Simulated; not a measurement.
# Si2O6Na4, LDA: a self-consistent calculation at fixed positions

Program: an electronic-structure code (development build), plane waves with its own PAW datasets. The cell is a slab in vacuum. It was generated, and needn't be a real material.

## Input

Lengths are in Å, energies in eV and positions fractional. Keys for the starting density, mixing and convergence are left out.

```yaml
crystal:
  lattice:
    - [5.925343, 0.0, 0.0]
    - [-0.103992, -4.784156, 0.0]
    - [0.0, 0.0, 19.81951784]
  atoms:
    - { symbol: Si, position: [0.903757, 0.418961, 0.49839583] }
    - { symbol: Si, position: [0.591507, 0.947624, 0.49355498] }
    - { symbol: O, position: [0.045604, 0.505749, 0.56653843] }
    - { symbol: O, position: [0.450888, 0.008819, 0.43181743] }
    - { symbol: O, position: [0.041688, 0.487588, 0.43275362] }
    - { symbol: O, position: [0.462241, 0.998444, 0.56709883] }
    - { symbol: Na, position: [0.075718, 0.002374, 0.5858197] }
    - { symbol: Na, position: [0.41334, 0.48889, 0.41557514] }
    - { symbol: Na, position: [0.075296, 0.994112, 0.41418031] }
    - { symbol: Na, position: [0.401829, 0.500532, 0.58020693] }
    - { symbol: O, position: [0.804653, 0.119356, 0.49455513] }
    - { symbol: O, position: [0.681954, 0.605314, 0.49498616] }
kpoints:
  mp_grid: { grid: [3, 4, 1], shift: [0.0, 0.5, 0.0] }
magnetization:
  spin_polarized: false
scf:
  occupations: { method: fermi_dirac }
hamiltonian:
  pseudopotentials: { kind: paw }
  xc: lda
basis:
  ecutwfc: 420
efield:
  axis: 3
  dipole_correction: true
  amplitude: 0.149
```

## Result

- Free energy: -10425.8037 eV per cell, -868.8170 eV per atom (its zero depends on the PAW datasets)
- Energy extrapolated to zero smearing: -10425.8037 eV per cell
- Valence electrons: 80
- k-points at the start of the run: 6
- Spin: not polarised

Electrons near each atom are the smooth valence density's integral over a sphere (radii in Å: Si 1.40, O 0.95, Na 1.40). The spheres may overlap, only waves up to 11 Å⁻¹ are summed, and the values aren't ionic charges.

| Atom | Electrons |
|---|---|
| Si 1 | 8.13 |
| Si 2 | 8.05 |
| O 3 | 5.76 |
| O 4 | 5.86 |
| O 5 | 5.82 |
| O 6 | 5.72 |
| Na 7 | 8.33 |
| Na 8 | 8.44 |
| Na 9 | 8.39 |
| Na 10 | 8.45 |
| O 11 | 6.15 |
| O 12 | 5.94 |

Long-wave Fourier components of the smooth valence density, as its integral over the cell times exp(-iG·r), in electrons:

| h k l | d, Å | Re | Im |
|---|---|---|---|
| 0 0 1 | 19.820 | -72.3 | -0.85 |
| 0 0 2 | 9.910 | 51.6 | 1.44 |
| 0 0 3 | 6.606 | -23.9 | -1.64 |
| 1 0 0 | 5.924 | 0.33 | -8.95 |
| 1 0 1 | 5.676 | 0.33 | 6.58 |
| 1 0 -1 | 5.676 | -0.52 | 5.99 |
| 1 0 2 | 5.085 | -1.38 | 0.44 |
| 1 0 -2 | 5.085 | 0.39 | 1.29 |
| 0 0 4 | 4.955 | -3.37 | 1.47 |
| 0 1 0 | 4.784 | -0.22 | -1.54 |
| 0 1 1 | 4.651 | -0.10 | 1.53 |
| 0 1 -1 | 4.651 | 0.92 | 1.33 |
| 1 0 3 | 4.410 | 2.52 | -9.98 |
| 1 0 -3 | 4.410 | -0.20 | -10.6 |

This state isn't known to be the ground state.
